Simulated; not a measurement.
# TmO12Sr2ReCeP2H2, PBE +U: a self-consistent calculation at fixed positions

Program: an electronic-structure code (development build), plane waves with its own PAW datasets. The cell is a stack of two films. It was generated, and needn't be a real material.

## Input

Lengths are in Å, energies in eV and positions fractional. Keys for the starting density, mixing and convergence are left out.

```yaml
crystal:
  lattice:
    - [5.885478, -0.09007, -0.000981]
    - [0.089473, -5.741786, -0.074865]
    - [-0.001686, 0.129529, 10.214968]
  atoms:
    - { symbol: Tm, position: [0.977133, 0.761047, 0.118156], spin: 2.0 }
    - { symbol: O, position: [0.726374, 0.01407, 0.111243] }
    - { symbol: O, position: [0.497396, 0.245964, 0.322024] }
    - { symbol: O, position: [0.251664, 0.503161, 0.107386] }
    - { symbol: O, position: [0.9857, 0.760553, 0.338187] }
    - { symbol: O, position: [0.732473, 0.498101, 0.124155] }
    - { symbol: O, position: [0.247861, 0.037854, 0.109224] }
    - { symbol: Sr, position: [0.004394, 0.276615, 0.320058] }
    - { symbol: Sr, position: [0.497203, 0.777665, 0.311111] }
    - { symbol: Re, position: [0.478227, 0.276137, 0.09034], spin: 2.0 }
    - { symbol: Ce, position: [0.447699, 0.070587, 0.512117], spin: 1.0 }
    - { symbol: P, position: [0.462688, 0.762339, 0.841852] }
    - { symbol: P, position: [0.955869, 0.360085, 0.686759] }
    - { symbol: O, position: [0.632916, 0.860377, 0.90684] }
    - { symbol: O, position: [0.216694, 0.845997, 0.921159] }
    - { symbol: O, position: [0.4474, 0.848917, 0.713897] }
    - { symbol: O, position: [0.127753, 0.291442, 0.615777] }
    - { symbol: O, position: [0.722267, 0.303665, 0.607554] }
    - { symbol: O, position: [0.948994, 0.293778, 0.814111] }
    - { symbol: H, position: [0.434327, 0.518813, 0.835407] }
    - { symbol: H, position: [0.945746, 0.606484, 0.690628] }
kpoints:
  mp_grid: { grid: [3, 3, 2], shift: [0.0, 0.0, 0.0] }
magnetization:
  spin_polarized: true
scf:
  occupations: { method: fermi_dirac }
hamiltonian:
  pseudopotentials: { kind: paw }
  xc: pbe
  hubbard:
    sites:
      - { species: Re, l: d, u_eff: 3.73 }
      - { species: Tm, l: f, u_eff: 7.38 }
    projectors: atomic
basis:
  ecutwfc: 420
```

## Result

- Free energy: -45792.2602 eV per cell, -2180.5838 eV per atom (its zero depends on the PAW datasets)
- Energy extrapolated to zero smearing: -45792.1680 eV per cell
- Valence electrons: 154
- k-points at the start of the run: 10
- Spin: collinear
- Total spin moment of the cell: about 4.0 μB

Electrons near each atom are the smooth valence density's integral over a sphere (radii in Å: Tm 1.40, O 0.95, Sr 1.40, Re 1.40, Ce 1.40, P 1.39, H 0.66). The spheres may overlap, only waves up to 11 Å⁻¹ are summed, and the values aren't ionic charges. The spin moments are the program's own, from other spheres that don't overlap.

| Atom | Electrons | Spin moment, μB |
|---|---|---|
| Tm 1 | 21.06 | 1.96 |
| O 2 | 5.65 | -0.14 |
| O 3 | 5.58 | 0.02 |
| O 4 | 5.72 | -0.08 |
| O 5 | 5.52 | -0.01 |
| O 6 | 5.67 | 0.01 |
| O 7 | 5.60 | -0.20 |
| Sr 8 | 7.94 | 0.00 |
| Sr 9 | 8.08 | 0.03 |
| Re 10 | 13.75 | 0.91 |
| Ce 11 | 9.45 | 0.81 |
| P 12 | 9.90 | 0.00 |
| P 13 | 10.81 | 0.00 |
| O 14 | 6.08 | -0.04 |
| O 15 | 5.58 | -0.45 |
| O 16 | 6.00 | -0.04 |
| O 17 | 6.19 | 0.00 |
| O 18 | 5.77 | -0.02 |
| O 19 | 6.02 | -0.01 |
| H 20 | 0.76 | 0.00 |
| H 21 | 0.78 | 0.00 |

Long-wave Fourier components of the smooth valence density, as its integral over the cell times exp(-iG·r), in electrons:

| h k l | d, Å | Re | Im |
|---|---|---|---|
| 0 0 1 | 10.212 | 25.3 | -29.2 |
| 1 0 0 | 5.883 | -1.50 | -1.17 |
| 0 1 0 | 5.738 | 9.38 | 1.20 |
| 0 0 2 | 5.106 | -4.49 | -31.7 |
| 1 0 1 | 5.098 | 6.86 | -5.12 |
| 1 0 -1 | 5.097 | 4.47 | 5.68 |
| 0 1 -1 | 5.059 | -8.25 | 21.1 |
| 0 1 1 | 4.949 | 7.61 | 21.9 |
| 1 1 0 | 4.173 | -13.1 | 7.23 |
| 1 -1 0 | 4.046 | -13.3 | -16.1 |
| 1 1 -1 | 3.888 | -24.6 | 19.2 |
| 0 1 -2 | 3.864 | 16.0 | -10.8 |
| 1 0 2 | 3.857 | -5.49 | -13.5 |
| 1 0 -2 | 3.856 | -10.3 | 5.47 |

This state isn't known to be the ground state. An open f shell has many self-consistent states, and a run often ends in a higher one.
